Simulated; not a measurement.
# YbSnNi, a composed functional: a self-consistent calculation at fixed positions

Program: an electronic-structure code (development build), plane waves with its own PAW datasets. The cell is a known structure type with other elements put in, then strained and with its atoms displaced. It was generated, and needn't be a real material.

## Input

Lengths are in Å, energies in eV and positions fractional. Keys for the starting density, mixing and convergence are left out.

```yaml
crystal:
  lattice:
    - [-0.004293, 3.117862, 3.121766]
    - [3.130784, -0.009564, 3.127036]
    - [3.138712, 3.13106, -0.017491]
  atoms:
    - { symbol: Yb, position: [0.265513, 0.2469, 0.260999] }
    - { symbol: Sn, position: [0.987059, 0.001976, 0.024505] }
    - { symbol: Ni, position: [0.520624, 0.494004, 0.503113] }
kpoints:
  mp_grid: { grid: [5, 5, 5], shift: [0.5, 0.5, 0.0] }
magnetization:
  spin_polarized: false
scf:
  occupations: { method: fermi_dirac, width: 0.0103 }
  lower_state_search: "off"
hamiltonian:
  pseudopotentials: { kind: paw }
  xc:
    exchange: { pbe: { weight: 1.0, kappa: 1.105, mu: 0.2079 } }
    correlation: pbesol
basis:
  ecutwfc: 420
```

## Result

- Free energy: -25668.1850 eV per cell, -8556.0617 eV per atom (its zero depends on the PAW datasets)
- Energy extrapolated to zero smearing: -25668.1837 eV per cell
- Valence electrons: 56
- k-points at the start of the run: 63
- Spin: not polarised

Electrons near each atom are the smooth valence density's integral over a sphere (radii in Å: Yb 1.40, Sn 1.40, Ni 1.38). The spheres may overlap, only waves up to 11 Å⁻¹ are summed, and the values aren't ionic charges.

| Atom | Electrons |
|---|---|
| Yb 1 | 22.48 |
| Sn 2 | 12.55 |
| Ni 3 | 17.51 |

Long-wave Fourier components of the smooth valence density, as its integral over the cell times exp(-iG·r), in electrons:

| h k l | d, Å | Re | Im |
|---|---|---|---|
| 0 0 1 | 3.633 | -6.68 | -19.3 |
| 0 1 0 | 3.620 | -4.96 | -18.8 |
| 1 0 0 | 3.612 | -7.01 | -15.3 |
| 1 1 1 | 3.606 | -2.62 | 18.7 |
| 0 1 1 | 3.137 | 5.37 | -0.31 |
| 1 1 0 | 3.133 | 5.46 | 0.62 |
| 1 0 1 | 3.129 | 5.51 | 0.12 |
| 0 1 -1 | 2.222 | 30.4 | 2.66 |
| 1 0 -1 | 2.221 | 30.3 | -0.24 |
| 1 1 2 | 2.217 | 29.9 | -5.71 |
| 1 -1 0 | 2.214 | 30.1 | -2.87 |
| 1 2 1 | 2.212 | 30.2 | -3.08 |
| 2 1 1 | 2.206 | 29.6 | -5.90 |
| 1 1 -1 | 1.895 | -5.41 | -9.33 |

This state isn't known to be the ground state.
